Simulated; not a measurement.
# TeN2La2, r2SCAN: a self-consistent calculation at fixed positions

Program: an electronic-structure code (development build), plane waves with its own PAW datasets. The cell is a known structure type with other elements put in, then strained and with its atoms displaced. It was generated, and needn't be a real material.

## Input

Lengths are in Å, energies in eV and positions fractional. Keys for the starting density, mixing and convergence are left out.

```yaml
crystal:
  lattice:
    - [0.004287, 4.22472, -0.006294]
    - [4.245179, 0.004287, -0.001392]
    - [2.126943, 2.1245, -6.775893]
  atoms:
    - { symbol: Te, position: [0.99913, 0.953079, 0.036922] }
    - { symbol: "N", position: [0.235877, 0.780526, 0.534429] }
    - { symbol: "N", position: [0.843397, 0.267266, 0.501053] }
    - { symbol: La, position: [0.397111, 0.308567, 0.321921] }
    - { symbol: La, position: [0.623303, 0.64035, 0.72395] }
kpoints:
  mp_grid: { grid: [5, 5, 3], shift: [0.5, 0.5, 0.5] }
magnetization:
  spin_polarized: false
scf:
  occupations: { method: fermi_dirac }
  lower_state_search: "off"
hamiltonian:
  pseudopotentials: { kind: paw }
  xc: r2scan
basis:
  ecutwfc: 500
```

## Result

- Free energy: -20298.8194 eV per cell, -4059.7639 eV per atom (its zero depends on the PAW datasets)
- Energy extrapolated to zero smearing: -20298.7430 eV per cell
- Valence electrons: 48
- k-points at the start of the run: 38
- Spin: not polarised

Electrons near each atom are the smooth valence density's integral over a sphere (radii in Å: Te 1.40, N 1.02, La 1.40). The spheres may overlap, only waves up to 11 Å⁻¹ are summed, and the values aren't ionic charges.

| Atom | Electrons |
|---|---|
| Te 1 | 14.16 |
| N 2 | 4.67 |
| N 3 | 4.63 |
| La 4 | 8.29 |
| La 5 | 8.16 |

Long-wave Fourier components of the smooth valence density, as its integral over the cell times exp(-iG·r), in electrons:

| h k l | d, Å | Re | Im |
|---|---|---|---|
| 0 0 1 | 6.772 | -0.80 | -1.50 |
| 0 1 1 | 4.052 | 2.53 | 0.96 |
| 0 1 0 | 4.050 | 5.69 | 2.39 |
| 1 0 1 | 4.037 | 5.12 | -0.94 |
| 1 0 0 | 4.030 | 5.47 | -0.09 |
| 0 0 2 | 3.386 | 8.95 | -4.05 |
| 0 1 2 | 3.094 | 18.9 | -3.20 |
| 0 1 -1 | 3.092 | 16.7 | 7.32 |
| 1 0 2 | 3.089 | 17.3 | -7.57 |
| 1 0 -1 | 3.080 | 13.5 | 3.24 |
| 1 1 1 | 2.998 | 11.4 | 3.59 |
| 1 -1 0 | 2.991 | 9.85 | -3.72 |
| 1 1 2 | 2.744 | 10.8 | -4.57 |
| 1 1 0 | 2.738 | 12.6 | 0.04 |

This state isn't known to be the ground state.
